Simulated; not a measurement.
# BaDy2CoO5, PBE: a self-consistent calculation at fixed positions

Program: an electronic-structure code (development build), plane waves with its own PAW datasets. The cell is strained, with displaced atoms. It was generated, and needn't be a real material.

## Input

Lengths are in Å, energies in eV and positions fractional. Keys for the starting density, mixing and convergence are left out.

```yaml
crystal:
  lattice:
    - [0.052998, 5.926735, 0.048737]
    - [3.781637, 0.034323, 0.030351]
    - [1.870784, 2.932137, -5.816821]
  atoms:
    - { symbol: Ba, position: [0.996958, 0.007279, 0.007947] }
    - { symbol: Dy, position: [0.728424, 0.201452, 0.585619] }
    - { symbol: Dy, position: [0.300377, 0.807922, 0.416821] }
    - { symbol: Co, position: [0.501654, 0.515181, 0.000747] }
    - { symbol: O, position: [0.498424, 0.984264, 0.005348] }
    - { symbol: O, position: [0.110201, 0.365399, 0.289732] }
    - { symbol: O, position: [0.587556, 0.365035, 0.294649] }
    - { symbol: O, position: [0.900152, 0.666742, 0.694611] }
    - { symbol: O, position: [0.414199, 0.666995, 0.687232] }
kpoints:
  mp_grid: { grid: [4, 5, 3], shift: [0.0, 0.5, 0.0] }
magnetization:
  spin_polarized: false
scf:
  occupations: { method: fermi_dirac }
  lower_state_search: "off"
hamiltonian:
  pseudopotentials: { kind: paw }
  xc: pbe
basis:
  ecutwfc: 420
```

## Result

- Free energy: -35125.7699 eV per cell, -3902.8633 eV per atom (its zero depends on the PAW datasets)
- Energy extrapolated to zero smearing: -35124.9628 eV per cell
- Valence electrons: 97
- k-points at the start of the run: 31
- Spin: not polarised

Electrons near each atom are the smooth valence density's integral over a sphere (radii in Å: Ba 1.40, Dy 1.40, Co 1.39, O 0.95). The spheres may overlap, only waves up to 11 Å⁻¹ are summed, and the values aren't ionic charges.

| Atom | Electrons |
|---|---|
| Ba 1 | 7.35 |
| Dy 2 | 17.95 |
| Dy 3 | 18.03 |
| Co 4 | 16.94 |
| O 5 | 5.72 |
| O 6 | 5.61 |
| O 7 | 5.61 |
| O 8 | 5.62 |
| O 9 | 5.61 |

Long-wave Fourier components of the smooth valence density, as the integral over the cell of the density times exp(-iG·r), in electrons:

| h k l | d, Å | Re | Im |
|---|---|---|---|
| 0 0 1 | 5.855 | -8.51 | -0.78 |
| 1 0 0 | 5.322 | -22.2 | 0.66 |
| 1 0 1 | 5.253 | -24.4 | 1.42 |
| 0 1 0 | 3.615 | -6.29 | 2.49 |
| 0 1 1 | 3.582 | -10.3 | 1.59 |
| 1 0 -1 | 3.284 | 6.05 | -1.52 |
| 1 0 2 | 3.236 | 6.25 | -1.71 |
| 1 1 1 | 3.213 | -13.7 | 1.27 |
| 1 -1 0 | 3.162 | -13.2 | 3.41 |
| 2 0 1 | 2.963 | 26.8 | -5.39 |
| 0 0 2 | 2.928 | 17.9 | -2.45 |
| 1 1 0 | 2.844 | 31.1 | -4.06 |
| 1 1 2 | 2.791 | 31.5 | -5.14 |
| 1 -1 1 | 2.787 | 29.8 | -0.08 |

This state isn't known to be the ground state. Spin polarisation was switched off, and a magnetic state may lie much lower.
